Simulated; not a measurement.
# Se4Sb4Au4, r2SCAN with spin-orbit coupling: a self-consistent calculation at fixed positions

Program: an electronic-structure code (development build), plane waves with its own PAW datasets. The cell is a known structure type with other elements put in, then strained and with its atoms displaced. It was generated, and needn't be a real material.

## Input

Lengths are in Å, energies in eV and positions fractional. Keys for the starting density, mixing and convergence are left out.

```yaml
crystal:
  lattice:
    - [4.470936, 0.034644, -0.030732]
    - [-2.205461, 3.842056, 0.001106]
    - [-0.110796, -0.059364, 16.356553]
  atoms:
    - { symbol: Se, position: [0.997702, 0.998131, 0.996505] }
    - { symbol: Se, position: [0.000679, 0.031918, 0.501231] }
    - { symbol: Sb, position: [0.322555, 0.678658, 0.111963] }
    - { symbol: Sb, position: [0.669916, 0.343444, 0.613032] }
    - { symbol: Sb, position: [0.340231, 0.673628, 0.383785] }
    - { symbol: Sb, position: [0.650488, 0.325175, 0.885127] }
    - { symbol: Au, position: [0.642364, 0.324803, 0.161226] }
    - { symbol: Au, position: [0.327048, 0.667349, 0.657717] }
    - { symbol: Au, position: [0.647522, 0.334522, 0.341649] }
    - { symbol: Au, position: [0.315687, 0.675506, 0.842574] }
    - { symbol: Se, position: [0.000238, 0.993388, 0.244711] }
    - { symbol: Se, position: [0.990006, 0.982683, 0.75346] }
kpoints:
  mp_grid: { grid: [5, 5, 2], shift: [0.5, 0.0, 0.5] }
magnetization:
  noncollinear: true
  spin_orbit: true
scf:
  occupations: { method: fermi_dirac }
hamiltonian:
  pseudopotentials: { kind: paw_fr }
  xc: r2scan
basis:
  ecutwfc: 500
```

## Result

- Free energy: -100404.6238 eV per cell, -8367.0520 eV per atom (its zero depends on the PAW datasets)
- Energy extrapolated to zero smearing: -100404.5261 eV per cell
- Valence electrons: 200
- k-points at the start of the run: 25
- Spin: spinor wavefunctions, with every site's spin moment under 0.01 μB

Electrons near each atom are the smooth valence density's integral over a sphere (radii in Å: Se 1.40, Sb 1.40, Au 1.40). The spheres may overlap, only waves up to 11 Å⁻¹ are summed, and the values aren't ionic charges.

| Atom | Electrons |
|---|---|
| Se 1 | 14.83 |
| Se 2 | 14.82 |
| Sb 3 | 12.99 |
| Sb 4 | 12.99 |
| Sb 5 | 13.01 |
| Sb 6 | 13.02 |
| Au 7 | 17.92 |
| Au 8 | 17.92 |
| Au 9 | 17.95 |
| Au 10 | 17.95 |
| Se 11 | 14.87 |
| Se 12 | 14.86 |

Long-wave Fourier components of the smooth valence density, as its integral over the cell times exp(-iG·r), in electrons:

| h k l | d, Å | Re | Im |
|---|---|---|---|
| 0 0 1 | 16.355 | 0.75 | 0.18 |
| 0 0 2 | 8.178 | -21.3 | 0.52 |
| 0 0 3 | 5.452 | -1.94 | 2.58 |
| 0 0 4 | 4.089 | -29.3 | 0.45 |
| 1 0 0 | 3.894 | -1.01 | -2.82 |
| 0 1 0 | 3.859 | 2.84 | 0.31 |
| 1 -1 0 | 3.843 | 0.66 | -3.01 |
| 1 0 -1 | 3.802 | -14.3 | -5.52 |
| 1 0 1 | 3.775 | 16.2 | 2.56 |
| 0 1 -1 | 3.762 | 20.5 | 2.92 |
| 0 1 1 | 3.750 | -15.0 | 2.48 |
| 1 -1 -1 | 3.748 | 15.8 | -0.55 |
| 1 -1 1 | 3.734 | -17.6 | -5.58 |
| 1 0 -2 | 3.537 | 8.70 | 0.98 |

This state isn't known to be the ground state.
